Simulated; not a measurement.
# Pt4P8, a composed functional: a self-consistent calculation at fixed positions

Program: an electronic-structure code (development build), plane waves with its own PAW datasets. The cell matches entry 9015563 of the Crystallography Open Database, at 1.018 times its volume per atom.

## Input

Lengths are in Å, energies in eV and positions fractional. Keys for the starting density, mixing and convergence are left out.

```yaml
crystal:
  lattice:
    - [5.7293415, 0.0, 0.0]
    - [0.0, 5.7293415, 0.0]
    - [0.0, 0.0, 5.7293415]
  atoms:
    - { symbol: Pt, position: [0.0, 0.0, 0.0] }
    - { symbol: Pt, position: [0.5, 0.0, 0.5] }
    - { symbol: Pt, position: [0.5, 0.5, 0.0] }
    - { symbol: Pt, position: [0.0, 0.5, 0.5] }
    - { symbol: P, position: [0.394, 0.394, 0.394] }
    - { symbol: P, position: [0.106, 0.606, 0.894] }
    - { symbol: P, position: [0.894, 0.106, 0.606] }
    - { symbol: P, position: [0.606, 0.894, 0.106] }
    - { symbol: P, position: [0.606, 0.606, 0.606] }
    - { symbol: P, position: [0.894, 0.394, 0.106] }
    - { symbol: P, position: [0.106, 0.894, 0.394] }
    - { symbol: P, position: [0.394, 0.106, 0.894] }
kpoints:
  mp_grid: { grid: [3, 3, 3], shift: [0.0, 0.0, 0.0] }
magnetization:
  spin_polarized: false
scf:
  occupations: { method: fermi_dirac, width: 0.0467 }
  lower_state_search: "off"
hamiltonian:
  pseudopotentials: { kind: paw }
  xc: { exchange: rpw86, correlation: pbe }
basis:
  ecutwfc: 420
```

## Result

- Free energy: -56561.7687 eV per cell, -4713.4807 eV per atom (its zero depends on the PAW datasets)
- Energy extrapolated to zero smearing: -56561.7687 eV per cell
- Valence electrons: 112
- k-points at the start of the run: 4
- Spin: not polarised

Electrons near each atom are the smooth valence density's integral over a sphere (radii in Å: Pt 1.40, P 1.39). The spheres may overlap, only waves up to 11 Å⁻¹ are summed, and the values aren't ionic charges.

| Atom | Electrons |
|---|---|
| Pt 1 | 17.34 |
| Pt 2 | 17.34 |
| Pt 3 | 17.34 |
| Pt 4 | 17.34 |
| P 5 | 5.03 |
| P 6 | 5.03 |
| P 7 | 5.03 |
| P 8 | 5.03 |
| P 9 | 5.03 |
| P 10 | 5.03 |
| P 11 | 5.03 |
| P 12 | 5.03 |

Long-wave Fourier components of the smooth valence density, as the integral over the cell of the density times exp(-iG·r), in electrons:

| h k l | d, Å | Re | Im |
|---|---|---|---|
| 1 1 1 | 3.308 | 38.6 | 0.00 |
| 1 1 -1 | 3.308 | 38.6 | 0.00 |
| 1 -1 1 | 3.308 | 38.6 | 0.00 |
| 1 -1 -1 | 3.308 | 38.6 | 0.00 |
| 0 0 2 | 2.865 | 44.5 | 0.00 |
| 0 2 0 | 2.865 | 44.5 | 0.00 |
| 2 0 0 | 2.865 | 44.5 | 0.00 |
| 0 2 1 | 2.562 | 5.58 | 0.00 |
| 0 2 -1 | 2.562 | -5.58 | 0.00 |
| 1 0 2 | 2.562 | 5.58 | 0.00 |
| 1 0 -2 | 2.562 | -5.58 | 0.00 |
| 2 1 0 | 2.562 | 5.58 | 0.00 |
| 2 -1 0 | 2.562 | -5.58 | 0.00 |
| 1 1 2 | 2.339 | -3.21 | 0.00 |

This state isn't known to be the ground state.
